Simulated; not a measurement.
# PbO6Li8, a composed functional: a self-consistent calculation at fixed positions

Program: an electronic-structure code (development build), plane waves with its own PAW datasets. The cell matches entry 1525399 of the Crystallography Open Database, at 0.995 times its volume per atom.

## Input

Lengths are in Å, energies in eV and positions fractional. Keys for the starting density, mixing and convergence are left out.

```yaml
crystal:
  lattice:
    - [2.76722741, 1.59766321, 5.20196818]
    - [-2.76722741, 1.59766321, 5.20196818]
    - [0.0, -3.19531644, 5.20196818]
  atoms:
    - { symbol: Pb, position: [0.0, 0.0, 0.0] }
    - { symbol: O, position: [0.3975, 0.7565, 0.0965] }
    - { symbol: O, position: [0.0965, 0.3975, 0.7565] }
    - { symbol: O, position: [0.7565, 0.0965, 0.3975] }
    - { symbol: O, position: [0.6025, 0.2435, 0.9035] }
    - { symbol: O, position: [0.9035, 0.6025, 0.2435] }
    - { symbol: O, position: [0.2435, 0.9035, 0.6025] }
    - { symbol: Li, position: [0.3506, 0.3506, 0.3506] }
    - { symbol: Li, position: [0.6494, 0.6494, 0.6494] }
    - { symbol: Li, position: [0.4929, 0.1029, 0.7639] }
    - { symbol: Li, position: [0.7639, 0.4929, 0.1029] }
    - { symbol: Li, position: [0.1029, 0.7639, 0.4929] }
    - { symbol: Li, position: [0.5071, 0.8971, 0.2361] }
    - { symbol: Li, position: [0.2361, 0.5071, 0.8971] }
    - { symbol: Li, position: [0.8971, 0.2361, 0.5071] }
kpoints:
  mp_grid: { grid: [4, 4, 4], shift: [0.0, 0.0, 0.0] }
magnetization:
  spin_polarized: false
scf:
  occupations: { method: tetrahedron }
  lower_state_search: "off"
hamiltonian:
  pseudopotentials: { kind: paw }
  xc: { exchange: r2scan, correlation: pbesol }
basis:
  ecutwfc: 500
```

## Result

- Free energy: -17012.0749 eV per cell, -1134.1383 eV per atom (its zero depends on the PAW datasets)
- Valence electrons: 74
- k-points at the start of the run: 14
- Spin: not polarised

Electrons near each atom are the smooth valence density's integral over a sphere (radii in Å: Pb 1.40, O 0.95, Li 1.40). The spheres may overlap, only waves up to 11 Å⁻¹ are summed, and the values aren't ionic charges.

| Atom | Electrons |
|---|---|
| Pb 1 | 12.14 |
| O 2 | 5.74 |
| O 3 | 5.74 |
| O 4 | 5.74 |
| O 5 | 5.74 |
| O 6 | 5.74 |
| O 7 | 5.74 |
| Li 8 | 3.05 |
| Li 9 | 3.05 |
| Li 10 | 3.92 |
| Li 11 | 3.92 |
| Li 12 | 3.92 |
| Li 13 | 3.92 |
| Li 14 | 3.92 |
| Li 15 | 3.92 |

Long-wave Fourier components of the smooth valence density, as its integral over the cell times exp(-iG·r), in electrons:

| h k l | d, Å | Re | Im |
|---|---|---|---|
| 1 1 1 | 5.202 | 6.06 | 0.00 |
| 1 0 0 | 4.582 | 7.63 | 0.00 |
| 0 0 1 | 4.582 | 7.63 | 0.00 |
| 0 1 0 | 4.582 | 7.63 | 0.00 |
| 0 1 1 | 4.084 | 9.15 | 0.00 |
| 1 0 1 | 4.084 | 9.15 | 0.00 |
| 1 1 0 | 4.084 | 9.15 | 0.00 |
| 1 2 1 | 3.026 | 4.05 | 0.00 |
| 2 1 1 | 3.026 | 4.05 | 0.00 |
| 1 1 2 | 3.026 | 4.05 | 0.00 |
| 1 -1 0 | 2.767 | -7.71 | 0.00 |
| 0 1 -1 | 2.767 | -7.71 | 0.00 |
| 1 0 -1 | 2.767 | -7.71 | 0.00 |
| 2 1 2 | 2.615 | 7.26 | 0.00 |

This state isn't known to be the ground state.
